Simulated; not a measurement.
# Ge2Ta, r2SCAN: a self-consistent calculation at fixed positions

Program: an electronic-structure code (development build), plane waves with its own PAW datasets. The cell is a known structure type with other elements put in, then strained and with its atoms displaced. It was generated, and needn't be a real material.

## Input

Lengths are in Å, energies in eV and positions fractional. Keys for the starting density, mixing and convergence are left out.

```yaml
crystal:
  lattice:
    - [3.653184, 0.01448, 0.021991]
    - [-1.814052, 3.164487, 0.023075]
    - [0.023666, 0.042336, 3.982514]
  atoms:
    - { symbol: Ge, position: [0.340669, 0.670292, 0.483168] }
    - { symbol: Ge, position: [0.653525, 0.328119, 0.561196] }
    - { symbol: Ta, position: [0.985191, 0.033485, 0.972784] }
kpoints:
  mp_grid: { grid: [6, 6, 5], shift: [0.5, 0.0, 0.5] }
magnetization:
  spin_polarized: false
scf:
  occupations: { method: gaussian, width: 0.0136 }
  lower_state_search: "off"
hamiltonian:
  pseudopotentials: { kind: paw }
  xc: r2scan
basis:
  ecutwfc: 500
```

## Result

- Free energy: -18545.2260 eV per cell, -6181.7420 eV per atom (its zero depends on the PAW datasets)
- Energy extrapolated to zero smearing: -18545.2259 eV per cell
- Valence electrons: 41
- k-points at the start of the run: 90
- Spin: not polarised

Electrons near each atom are the smooth valence density's integral over a sphere (radii in Å: Ge 1.40, Ta 1.40). The spheres may overlap, only waves up to 11 Å⁻¹ are summed, and the values aren't ionic charges.

| Atom | Electrons |
|---|---|
| Ge 1 | 14.10 |
| Ge 2 | 14.21 |
| Ta 3 | 11.21 |

Long-wave Fourier components of the smooth valence density, as its integral over the cell times exp(-iG·r), in electrons:

| h k l | d, Å | Re | Im |
|---|---|---|---|
| 0 0 1 | 3.982 | -12.9 | 4.52 |
| 1 0 0 | 3.176 | -4.16 | 0.47 |
| 0 1 0 | 3.171 | -2.70 | -1.56 |
| 1 -1 0 | 3.155 | -2.72 | 1.99 |
| 1 0 1 | 2.509 | 10.7 | 0.70 |
| 0 1 1 | 2.507 | 16.7 | -1.72 |
| 1 -1 -1 | 2.473 | 9.03 | 1.26 |
| 1 -1 1 | 2.472 | 15.8 | 0.90 |
| 1 0 -1 | 2.458 | 17.5 | 1.54 |
| 0 1 -1 | 2.455 | 8.74 | -1.31 |
| 0 0 2 | 1.991 | 15.5 | -2.43 |
| 1 1 0 | 1.836 | 16.4 | -0.02 |
| 2 -1 0 | 1.827 | 16.0 | 1.52 |
| 1 -2 0 | 1.824 | 15.9 | 1.49 |

This state isn't known to be the ground state.
